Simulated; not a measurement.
# Ir2Sn8Li2, PBE: a self-consistent calculation at fixed positions

Program: an electronic-structure code (development build), plane waves with its own PAW datasets. The cell is strained, with displaced atoms. It was generated, and needn't be a real material.

## Input

Lengths are in Å, energies in eV and positions fractional. Keys for the starting density, mixing and convergence are left out.

```yaml
crystal:
  lattice:
    - [0.110127, 6.330029, 0.169831]
    - [6.479375, 0.110127, 0.162809]
    - [3.154763, 3.074053, -5.201054]
  atoms:
    - { symbol: Ir, position: [0.258367, 0.230441, 0.523219] }
    - { symbol: Ir, position: [0.749347, 0.786673, 0.478622] }
    - { symbol: Sn, position: [0.710095, 0.534645, 0.282102] }
    - { symbol: Sn, position: [0.533398, 0.045883, 0.262458] }
    - { symbol: Sn, position: [0.049974, 0.203721, 0.26454] }
    - { symbol: Sn, position: [0.169484, 0.701352, 0.282877] }
    - { symbol: Sn, position: [0.780308, 0.312951, 0.708027] }
    - { symbol: Sn, position: [0.969703, 0.797967, 0.773133] }
    - { symbol: Sn, position: [0.509061, 0.964064, 0.757772] }
    - { symbol: Sn, position: [0.284856, 0.480678, 0.726213] }
    - { symbol: Li, position: [0.991344, 0.02799, 0.009555] }
    - { symbol: Li, position: [0.51042, 0.514577, 0.977855] }
kpoints:
  mp_grid: { grid: [3, 3, 4], shift: [0.0, 0.5, 0.5] }
magnetization:
  spin_polarized: false
scf:
  occupations: { method: fermi_dirac }
  lower_state_search: "off"
hamiltonian:
  pseudopotentials: { kind: paw }
  xc: pbe
basis:
  ecutwfc: 420
```

## Result

- Free energy: -72473.6090 eV per cell, -6039.4674 eV per atom (its zero depends on the PAW datasets)
- Energy extrapolated to zero smearing: -72473.5643 eV per cell
- Valence electrons: 152
- k-points at the start of the run: 18
- Spin: not polarised

Electrons near each atom are the smooth valence density's integral over a sphere (radii in Å: Ir 1.40, Sn 1.40, Li 1.40). The spheres may overlap, only waves up to 11 Å⁻¹ are summed, and the values aren't ionic charges.

| Atom | Electrons |
|---|---|
| Ir 1 | 16.20 |
| Ir 2 | 16.39 |
| Sn 3 | 12.51 |
| Sn 4 | 12.53 |
| Sn 5 | 12.45 |
| Sn 6 | 12.46 |
| Sn 7 | 12.51 |
| Sn 8 | 12.43 |
| Sn 9 | 12.53 |
| Sn 10 | 12.46 |
| Li 11 | 3.31 |
| Li 12 | 3.11 |

Long-wave Fourier components of the smooth valence density, as its integral over the cell times exp(-iG·r), in electrons:

| h k l | d, Å | Re | Im |
|---|---|---|---|
| 0 1 0 | 5.665 | 3.51 | 0.23 |
| 1 0 0 | 5.574 | 1.09 | 3.15 |
| 0 1 1 | 5.420 | 1.70 | 1.69 |
| 0 0 1 | 5.357 | -32.4 | 0.26 |
| 1 0 1 | 5.322 | 2.33 | -4.26 |
| 1 1 1 | 4.596 | 5.60 | 2.19 |
| 1 -1 0 | 4.450 | 8.20 | -0.88 |
| 1 1 0 | 3.623 | -20.2 | 5.67 |
| 1 -1 -1 | 3.428 | -11.0 | 0.59 |
| 1 -1 1 | 3.418 | -18.1 | -1.75 |
| 1 1 2 | 3.368 | -15.8 | -5.91 |
| 0 2 1 | 3.235 | -10.2 | 0.63 |
| 0 1 -1 | 3.195 | -0.19 | 3.59 |
| 1 0 -1 | 3.182 | -0.20 | 2.18 |

This state isn't known to be the ground state.
